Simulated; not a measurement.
# Li4Mo2Br8, a composed functional: a self-consistent calculation at fixed positions

Program: an electronic-structure code (development build), plane waves with its own PAW datasets. The cell is a known structure type with other elements put in, at an estimated volume. It was generated, and needn't be a real material.

## Input

Lengths are in Å, energies in eV and positions fractional. Keys for the starting density, mixing and convergence are left out.

```yaml
crystal:
  lattice:
    - [-7.883336, 0.0, 0.0]
    - [3.607214, -3.990772, 5.384723]
    - [-3.607214, 3.990772, 5.384723]
  atoms:
    - { symbol: Li, position: [0.75, 0.812, 0.812] }
    - { symbol: Li, position: [0.25, 0.188, 0.188] }
    - { symbol: Li, position: [0.0, 0.5, 0.5] }
    - { symbol: Li, position: [0.5, 0.5, 0.5] }
    - { symbol: Mo, position: [0.5, 0.0, 0.5] }
    - { symbol: Mo, position: [0.0, 0.5, 0.0] }
    - { symbol: Br, position: [0.9982, 0.2613, 0.7533] }
    - { symbol: Br, position: [0.5018, 0.7533, 0.2613] }
    - { symbol: Br, position: [0.0018, 0.7387, 0.2467] }
    - { symbol: Br, position: [0.4982, 0.2467, 0.7387] }
    - { symbol: Br, position: [0.0023, 0.266, 0.25] }
    - { symbol: Br, position: [0.4977, 0.25, 0.266] }
    - { symbol: Br, position: [0.9977, 0.734, 0.75] }
    - { symbol: Br, position: [0.5023, 0.75, 0.734] }
kpoints:
  mp_grid: { grid: [3, 3, 3], shift: [0.5, 0.5, 0.5] }
magnetization:
  spin_polarized: false
scf:
  occupations: { method: fermi_dirac }
  lower_state_search: "off"
hamiltonian:
  pseudopotentials: { kind: paw }
  xc: { exchange: { rpw86: 0.37, rpbe: 0.63 }, correlation: lyp }
basis:
  ecutwfc: 420
```

## Result

- Free energy: -33178.2287 eV per cell, -2369.8735 eV per atom (its zero depends on the PAW datasets)
- Energy extrapolated to zero smearing: -33177.9555 eV per cell
- Valence electrons: 96
- k-points at the start of the run: 10
- Spin: not polarised

Electrons near each atom are the smooth valence density's integral over a sphere (radii in Å: Li 1.40, Mo 1.40, Br 1.40). The spheres may overlap, only waves up to 11 Å⁻¹ are summed, and the values aren't ionic charges.

| Atom | Electrons |
|---|---|
| Li 1 | 3.20 |
| Li 2 | 3.20 |
| Li 3 | 2.62 |
| Li 4 | 2.62 |
| Mo 5 | 12.40 |
| Mo 6 | 12.40 |
| Br 7 | 6.14 |
| Br 8 | 6.14 |
| Br 9 | 6.14 |
| Br 10 | 6.14 |
| Br 11 | 6.21 |
| Br 12 | 6.21 |
| Br 13 | 6.21 |
| Br 14 | 6.21 |

Long-wave Fourier components of the smooth valence density, as its integral over the cell times exp(-iG·r), in electrons:

| h k l | d, Å | Re | Im |
|---|---|---|---|
| 0 0 1 | 6.412 | -4.82 | 0.00 |
| 0 1 0 | 6.412 | -4.82 | 0.00 |
| 1 0 1 | 6.347 | 21.2 | 0.00 |
| 1 -1 0 | 6.347 | -21.2 | 0.00 |
| 0 1 1 | 5.385 | -20.8 | 0.00 |
| 0 1 -1 | 3.991 | -11.2 | 0.00 |
| 1 1 1 | 3.961 | -2.84 | 0.00 |
| 1 -1 -1 | 3.961 | 2.84 | 0.00 |
| 2 -1 1 | 3.928 | -19.2 | 0.00 |
| 1 0 2 | 3.805 | -3.10 | 0.00 |
| 1 -2 0 | 3.805 | 3.10 | 0.00 |
| 1 0 -1 | 3.486 | 23.1 | 0.00 |
| 1 1 0 | 3.486 | -23.1 | 0.00 |
| 2 0 1 | 3.454 | -6.76 | 0.00 |

This state isn't known to be the ground state.
